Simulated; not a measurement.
# Pd3Cl3Y3, r2SCAN: a self-consistent calculation at fixed positions

Program: an electronic-structure code (development build), plane waves with its own PAW datasets. The cell is disordered. It was generated, and needn't be a real material.

## Input

Lengths are in Å, energies in eV and positions fractional. Keys for the starting density, mixing and convergence are left out.

```yaml
crystal:
  lattice:
    - [6.527963, 0.451955, 1.269203]
    - [1.094876, 5.997207, 0.707565]
    - [1.181079, 0.067317, 5.713412]
  atoms:
    - { symbol: Pd, position: [0.059606, 0.03031, 0.222977] }
    - { symbol: Cl, position: [0.283456, 0.060412, 0.516955] }
    - { symbol: Cl, position: [0.497739, 0.764559, 0.659938] }
    - { symbol: Cl, position: [0.029949, 0.379517, 0.639935] }
    - { symbol: Pd, position: [0.882133, 0.652536, 0.343927] }
    - { symbol: Pd, position: [0.041935, 0.779704, 0.664475] }
    - { symbol: "Y", position: [0.295403, 0.409526, 0.936237] }
    - { symbol: "Y", position: [0.591997, 0.347065, 0.316289] }
    - { symbol: "Y", position: [0.575274, 0.888097, 0.058536] }
kpoints:
  mp_grid: { grid: [3, 3, 4], shift: [0.0, 0.0, 0.5] }
magnetization:
  spin_polarized: false
scf:
  occupations: { method: methfessel_paxton, width: 0.0123 }
  lower_state_search: "off"
hamiltonian:
  pseudopotentials: { kind: paw }
  xc: r2scan
basis:
  ecutwfc: 500
```

## Result

- Free energy: -35787.5455 eV per cell, -3976.3939 eV per atom (its zero depends on the PAW datasets)
- Energy extrapolated to zero smearing: -35787.5454 eV per cell
- Valence electrons: 108
- k-points at the start of the run: 18
- Spin: not polarised

Electrons near each atom are the smooth valence density's integral over a sphere (radii in Å: Pd 1.40, Cl 1.28, Y 1.40). The spheres may overlap, only waves up to 11 Å⁻¹ are summed, and the values aren't ionic charges.

| Atom | Electrons |
|---|---|
| Pd 1 | 17.19 |
| Cl 2 | 6.51 |
| Cl 3 | 6.39 |
| Cl 4 | 6.34 |
| Pd 5 | 17.27 |
| Pd 6 | 17.25 |
| Y 7 | 8.78 |
| Y 8 | 8.76 |
| Y 9 | 8.81 |

Long-wave Fourier components of the smooth valence density, as its integral over the cell times exp(-iG·r), in electrons:

| h k l | d, Å | Re | Im |
|---|---|---|---|
| 1 0 0 | 5.998 | 23.6 | -5.65 |
| 0 1 0 | 5.908 | 5.56 | 19.3 |
| 0 0 1 | 5.372 | -14.0 | -12.6 |
| 1 0 1 | 4.996 | -0.70 | -7.70 |
| 1 1 0 | 4.769 | -5.76 | 4.76 |
| 1 1 1 | 4.382 | -9.18 | -0.47 |
| 0 1 1 | 4.112 | -4.16 | -16.8 |
| 0 1 -1 | 3.850 | 12.2 | -2.56 |
| 1 -1 0 | 3.810 | 14.3 | -22.2 |
| 1 0 -1 | 3.434 | -26.3 | 0.23 |
| 1 -1 1 | 3.423 | -7.71 | 9.48 |
| 2 1 1 | 3.153 | -4.82 | 2.30 |
| 2 0 1 | 3.146 | -6.56 | -5.31 |
| 1 1 -1 | 3.083 | 10.6 | 2.68 |

This state isn't known to be the ground state.
